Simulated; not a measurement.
# SnAs, r2SCAN: a self-consistent calculation at fixed positions

Program: an electronic-structure code (development build), plane waves with its own PAW datasets. The cell is a known structure type with other elements put in, at an estimated volume, with no exact symmetry. It was generated, and needn't be a real material.

## Input

Lengths are in Å, energies in eV and positions fractional. Keys for the starting density, mixing and convergence are left out.

```yaml
crystal:
  lattice:
    - [-0.08940891, 2.96083069, 3.10353866]
    - [2.97321173, 0.03946243, 2.97466732]
    - [3.04316129, 2.90190891, -0.03048713]
  atoms:
    - { symbol: Sn, position: [0.986042, 0.980009, 0.993065] }
    - { symbol: As, position: [0.244858, 0.223932, 0.24024] }
kpoints:
  mp_grid: { grid: [5, 5, 5], shift: [0.0, 0.0, 0.0] }
magnetization:
  spin_polarized: false
scf:
  occupations: { method: fermi_dirac }
  lower_state_search: "off"
hamiltonian:
  pseudopotentials: { kind: paw }
  xc: r2scan
basis:
  ecutwfc: 500
```

## Result

- Free energy: -10902.7099 eV per cell, -5451.3550 eV per atom (its zero depends on the PAW datasets)
- Energy extrapolated to zero smearing: -10902.6811 eV per cell
- Valence electrons: 29
- k-points at the start of the run: 63
- Spin: not polarised

Electrons near each atom are the smooth valence density's integral over a sphere (radii in Å: Sn 1.40, As 1.40). The spheres may overlap, only waves up to 11 Å⁻¹ are summed, and the values aren't ionic charges.

| Atom | Electrons |
|---|---|
| Sn 1 | 12.36 |
| As 2 | 14.23 |

Long-wave Fourier components of the smooth valence density, as its integral over the cell times exp(-iG·r), in electrons:

| h k l | d, Å | Re | Im |
|---|---|---|---|
| 1 0 0 | 3.573 | 9.60 | -10.3 |
| 0 0 1 | 3.479 | 9.78 | -10.6 |
| 1 1 1 | 3.440 | 5.95 | 12.9 |
| 0 1 0 | 3.378 | 10.6 | -9.60 |
| 1 1 0 | 3.050 | -1.91 | -0.24 |
| 0 1 1 | 3.050 | -1.78 | -0.90 |
| 1 0 1 | 2.910 | -1.96 | 0.14 |
| 1 0 -1 | 2.215 | 13.9 | 0.04 |
| 2 1 1 | 2.141 | 12.7 | 4.12 |
| 1 -1 0 | 2.111 | 13.1 | -1.20 |
| 1 2 1 | 2.103 | 12.0 | 5.15 |
| 1 1 2 | 2.100 | 12.4 | 4.00 |
| 0 1 -1 | 2.072 | 12.8 | 1.20 |
| 2 1 0 | 1.876 | 3.05 | 7.89 |

This state isn't known to be the ground state.
